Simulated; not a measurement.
# PdCl2, PBE +U: a self-consistent calculation at fixed positions

Program: an electronic-structure code (development build), plane waves with its own PAW datasets. The cell is a known structure type with other elements put in, then strained and with its atoms displaced. It was generated, and needn't be a real material.

## Input

Lengths are in Å, energies in eV and positions fractional. Keys for the starting density, mixing and convergence are left out.

```yaml
crystal:
  lattice:
    - [3.888285, 0.037502, 0.004403]
    - [-1.911665, 3.185078, -0.018984]
    - [-1.926185, 1.017805, 5.902079]
  atoms:
    - { symbol: Pd, position: [0.023225, 0.874259, 0.013977], spin: 1.0 }
    - { symbol: Cl, position: [0.649059, 0.393832, 0.781314], spin: 0.0 }
    - { symbol: Cl, position: [0.323706, 0.53881, 0.237203], spin: 0.0 }
kpoints:
  mp_grid: { grid: [6, 6, 3], shift: [0.0, 0.5, 0.0] }
magnetization:
  spin_polarized: true
scf:
  occupations: { method: cold, width: 0.179 }
hamiltonian:
  pseudopotentials: { kind: paw }
  xc: pbe
  hubbard:
    projectors: all-electron-ortho-atomic
    sites: [{ species: Pd, l: d, u_eff: 1.49 }]
    double_counting: amf
basis:
  ecutwfc: 420
```

## Result

- Free energy: -9132.2056 eV per cell, -3044.0685 eV per atom (its zero depends on the PAW datasets)
- Energy extrapolated to zero smearing: -9132.2056 eV per cell
- Valence electrons: 32
- k-points at the start of the run: 54
- Spin: collinear
- Total spin moment of the cell: about 0.0 μB

Electrons near each atom are the smooth valence density's integral over a sphere (radii in Å: Pd 1.40, Cl 1.28). The spheres may overlap, only waves up to 11 Å⁻¹ are summed, and the values aren't ionic charges. The spin moments are the program's own, from other spheres that don't overlap.

| Atom | Electrons | Spin moment, μB |
|---|---|---|
| Pd 1 | 17.35 | -0.01 |
| Cl 2 | 6.23 | -0.02 |
| Cl 3 | 6.36 | 0.02 |

Eigenvalues of the Hubbard occupation matrices (spin up; spin down):

- Pd 1 4d: 0.49 0.98 0.98 0.99 0.99; 0.49 0.98 0.98 0.99 0.99

Long-wave Fourier components of the smooth valence density, as its integral over the cell times exp(-iG·r), in electrons:

| h k l | d, Å | Re | Im |
|---|---|---|---|
| 0 0 1 | 5.910 | 17.3 | -1.48 |
| 1 0 0 | 3.293 | 8.20 | -2.13 |
| 1 -1 -1 | 3.235 | 0.58 | -8.72 |
| 0 1 0 | 3.158 | 1.87 | 7.21 |
| 1 0 -1 | 3.140 | 17.4 | 0.13 |
| 1 -1 0 | 3.096 | 7.65 | -9.62 |
| 0 1 1 | 3.002 | 11.0 | 7.81 |
| 0 0 2 | 2.955 | 4.81 | -1.27 |
| 1 0 1 | 2.670 | 4.89 | -2.62 |
| 1 -1 -2 | 2.635 | 5.40 | -7.12 |
| 0 1 -1 | 2.609 | 3.50 | 7.09 |
| 1 0 -2 | 2.440 | 12.9 | 0.98 |
| 1 -1 1 | 2.423 | 9.69 | -9.14 |
| 0 1 2 | 2.365 | 12.1 | 5.85 |

This state isn't known to be the ground state.
